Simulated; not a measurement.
# Lu2B8, PBE: a self-consistent calculation at fixed positions

Program: an electronic-structure code (development build), plane waves with its own PAW datasets. The cell is a known structure type with other elements put in, then strained and with its atoms displaced. It was generated, and needn't be a real material.

## Input

Lengths are in Å, energies in eV and positions fractional. Keys for the starting density, mixing and convergence are left out.

```yaml
crystal:
  lattice:
    - [5.275622, 0.00895, 0.081667]
    - [0.00895, 5.255205, 0.060056]
    - [0.052904, 0.038904, 3.353839]
  atoms:
    - { symbol: Lu, position: [0.99458, 0.007349, 0.997492] }
    - { symbol: Lu, position: [0.501634, 0.499212, 0.000218] }
    - { symbol: B, position: [0.362776, 0.855613, 0.49067] }
    - { symbol: B, position: [0.136955, 0.364205, 0.487858] }
    - { symbol: B, position: [0.635622, 0.141836, 0.500327] }
    - { symbol: B, position: [0.858161, 0.632958, 0.476457] }
    - { symbol: B, position: [0.164745, 0.66008, 0.507618] }
    - { symbol: B, position: [0.342271, 0.160646, 0.50677] }
    - { symbol: B, position: [0.832472, 0.338555, 0.492757] }
    - { symbol: B, position: [0.663727, 0.828178, 0.48006] }
kpoints:
  mp_grid: { grid: [4, 4, 5], shift: [0.5, 0.5, 0.5] }
magnetization:
  spin_polarized: false
scf:
  occupations: { method: fermi_dirac }
  lower_state_search: "off"
hamiltonian:
  pseudopotentials: { kind: paw }
  xc: pbe
basis:
  ecutwfc: 420
```

## Result

- Free energy: -30711.0045 eV per cell, -3071.1005 eV per atom (its zero depends on the PAW datasets)
- Energy extrapolated to zero smearing: -30710.9459 eV per cell
- Valence electrons: 74
- k-points at the start of the run: 40
- Spin: not polarised

Electrons near each atom are the smooth valence density's integral over a sphere (radii in Å: Lu 1.40, B 1.15). The spheres may overlap, only waves up to 11 Å⁻¹ are summed, and the values aren't ionic charges.

| Atom | Electrons |
|---|---|
| Lu 1 | 23.16 |
| Lu 2 | 23.21 |
| B 3 | 3.83 |
| B 4 | 3.79 |
| B 5 | 3.85 |
| B 6 | 3.88 |
| B 7 | 3.83 |
| B 8 | 3.80 |
| B 9 | 3.91 |
| B 10 | 3.82 |

Long-wave Fourier components of the smooth valence density, as the integral over the cell of the density times exp(-iG·r), in electrons:

| h k l | d, Å | Re | Im |
|---|---|---|---|
| 1 0 0 | 5.274 | -0.25 | 1.07 |
| 0 1 0 | 5.254 | -0.38 | -1.05 |
| 1 1 0 | 3.727 | 33.5 | -0.47 |
| 1 -1 0 | 3.717 | 33.2 | 1.14 |
| 0 0 1 | 3.352 | 23.0 | -0.37 |
| 1 0 1 | 2.870 | 0.45 | 0.90 |
| 0 1 1 | 2.856 | 0.43 | -0.48 |
| 0 1 -1 | 2.797 | -0.08 | -1.24 |
| 1 0 -1 | 2.790 | -0.21 | 0.46 |
| 2 0 0 | 2.637 | 28.3 | 0.77 |
| 0 2 0 | 2.627 | 28.2 | -1.42 |
| 1 1 1 | 2.541 | 33.6 | 0.36 |
| 1 -1 1 | 2.496 | 33.4 | 1.24 |
| 1 -1 -1 | 2.482 | 33.1 | 0.87 |

This state isn't known to be the ground state.
